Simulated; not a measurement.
# PNd3Cl3, r2SCAN +U: a self-consistent calculation at fixed positions

Program: an electronic-structure code (development build), plane waves with its own PAW datasets. The cell is a known structure type with other elements put in, then strained and with its atoms displaced. It was generated, and needn't be a real material.

## Input

Lengths are in Å, energies in eV and positions fractional. Keys for the starting density, mixing and convergence are left out.

```yaml
crystal:
  lattice:
    - [5.899225, 0.05195, -0.034386]
    - [0.05195, 5.883383, -0.082232]
    - [-0.034386, -0.082232, 5.832288]
  atoms:
    - { symbol: P, position: [0.025323, 0.99095, 0.998873] }
    - { symbol: Nd, position: [0.432696, 0.921151, 0.962723] }
    - { symbol: Nd, position: [0.946417, 0.530885, 0.96021] }
    - { symbol: Nd, position: [0.95696, 0.023658, 0.555044] }
    - { symbol: Cl, position: [0.940118, 0.501579, 0.504548] }
    - { symbol: Cl, position: [0.500767, 0.923313, 0.444415] }
    - { symbol: Cl, position: [0.466075, 0.509638, 0.033359] }
kpoints:
  mp_grid: { grid: [3, 3, 3], shift: [0.5, 0.5, 0.5] }
magnetization:
  spin_polarized: false
scf:
  occupations: { method: cold, width: 0.0202 }
hamiltonian:
  pseudopotentials: { kind: paw }
  xc: r2scan
  hubbard:
    projectors: all-electron-ortho-atomic
    sites: [{ species: Nd, l: f, u_eff: 2.19 }]
basis:
  ecutwfc: 500
```

## Result

- Free energy: -26046.8050 eV per cell, -3720.9721 eV per atom (its zero depends on the PAW datasets)
- Energy extrapolated to zero smearing: -26046.8050 eV per cell
- Valence electrons: 68
- k-points at the start of the run: 14
- Spin: not polarised

Electrons near each atom are the smooth valence density's integral over a sphere (radii in Å: P 1.39, Nd 1.40, Cl 1.28). The spheres may overlap, only waves up to 11 Å⁻¹ are summed, and the values aren't ionic charges.

| Atom | Electrons |
|---|---|
| P 1 | 4.82 |
| Nd 2 | 11.79 |
| Nd 3 | 11.62 |
| Nd 4 | 11.62 |
| Cl 5 | 6.30 |
| Cl 6 | 6.27 |
| Cl 7 | 6.34 |

Eigenvalues of the Hubbard occupation matrices (for one spin):

- Nd 2 4f: 0.01 0.01 0.01 0.01 0.02 0.81 0.96
- Nd 3 4f: 0.00 0.01 0.01 0.01 0.01 0.83 0.96
- Nd 4 4f: 0.00 0.01 0.01 0.01 0.01 0.84 0.96

Long-wave Fourier components of the smooth valence density, as its integral over the cell times exp(-iG·r), in electrons:

| h k l | d, Å | Re | Im |
|---|---|---|---|
| 1 0 0 | 5.898 | 8.93 | 2.36 |
| 0 1 0 | 5.881 | 7.39 | 9.21 |
| 0 0 1 | 5.830 | 9.53 | 6.07 |
| 1 1 0 | 4.201 | -6.34 | -11.1 |
| 0 1 -1 | 4.199 | -9.89 | 3.41 |
| 1 0 -1 | 4.170 | -8.42 | -12.5 |
| 1 -1 0 | 4.129 | -9.55 | 0.86 |
| 1 0 1 | 4.123 | -10.3 | -0.24 |
| 0 1 1 | 4.084 | -10.0 | 7.56 |
| 1 1 -1 | 3.455 | -6.21 | -4.30 |
| 1 -1 1 | 3.388 | -6.13 | -6.51 |
| 1 1 1 | 3.364 | -4.36 | -4.29 |
| 1 -1 -1 | 3.351 | -7.54 | -5.10 |
| 2 0 0 | 2.949 | 25.8 | 15.4 |

This state isn't known to be the ground state.
